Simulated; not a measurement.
# CaAl2Ge2, LDA with spin-orbit coupling: a self-consistent calculation at fixed positions

Program: an electronic-structure code (development build), plane waves with its own PAW datasets. The cell is a known structure type with other elements put in, then strained and with its atoms displaced. It was generated, and needn't be a real material.

## Input

Lengths are in Å, energies in eV and positions fractional. Keys for the starting density, mixing and convergence are left out.

```yaml
crystal:
  lattice:
    - [2.113818, 3.515036, -0.038876]
    - [-2.136951, 3.528392, -0.007255]
    - [-0.054705, -0.046078, 7.401583]
  atoms:
    - { symbol: Ca, position: [0.9627, 0.983508, 0.99755] }
    - { symbol: Al, position: [0.322792, 0.327823, 0.603248] }
    - { symbol: Al, position: [0.618929, 0.677815, 0.343496] }
    - { symbol: Ge, position: [0.335666, 0.315041, 0.302576] }
    - { symbol: Ge, position: [0.674496, 0.591181, 0.710562] }
kpoints:
  mp_grid: { grid: [5, 5, 3], shift: [0.0, 0.5, 0.0] }
magnetization:
  noncollinear: true
  spin_orbit: true
scf:
  occupations: { method: fermi_dirac }
hamiltonian:
  pseudopotentials: { kind: paw_fr }
  xc: lda
basis:
  ecutwfc: 420
```

## Result

- Free energy: -11230.8282 eV per cell, -2246.1656 eV per atom (its zero depends on the PAW datasets)
- Energy extrapolated to zero smearing: -11230.8121 eV per cell
- Valence electrons: 44
- k-points at the start of the run: 38
- Spin: spinor wavefunctions, with every site's spin moment under 0.01 μB

Electrons near each atom are the smooth valence density's integral over a sphere (radii in Å: Ca 1.40, Al 1.40, Ge 1.40). The spheres may overlap, only waves up to 11 Å⁻¹ are summed, and the values aren't ionic charges.

| Atom | Electrons |
|---|---|
| Ca 1 | 8.37 |
| Al 2 | 2.38 |
| Al 3 | 2.25 |
| Ge 4 | 13.46 |
| Ge 5 | 13.18 |

Long-wave Fourier components of the smooth valence density, as its integral over the cell times exp(-iG·r), in electrons:

| h k l | d, Å | Re | Im |
|---|---|---|---|
| 0 0 1 | 7.401 | -1.77 | -0.02 |
| 0 0 2 | 3.700 | -11.8 | 1.63 |
| 0 1 0 | 3.650 | -7.85 | -3.43 |
| 1 0 0 | 3.628 | -5.31 | 1.63 |
| 1 1 0 | 3.521 | -2.06 | 0.04 |
| 1 0 -1 | 3.283 | 25.7 | 1.50 |
| 0 1 1 | 3.281 | -3.60 | -1.83 |
| 0 1 -1 | 3.265 | 23.2 | 6.82 |
| 1 0 1 | 3.233 | -7.24 | 3.00 |
| 1 1 -1 | 3.196 | -8.62 | -3.01 |
| 1 1 1 | 3.164 | 24.6 | 6.26 |
| 1 0 -2 | 2.616 | 3.90 | 0.93 |
| 0 1 2 | 2.606 | 21.2 | 4.14 |
| 0 1 -2 | 2.591 | 7.24 | 1.06 |

This state isn't known to be the ground state.
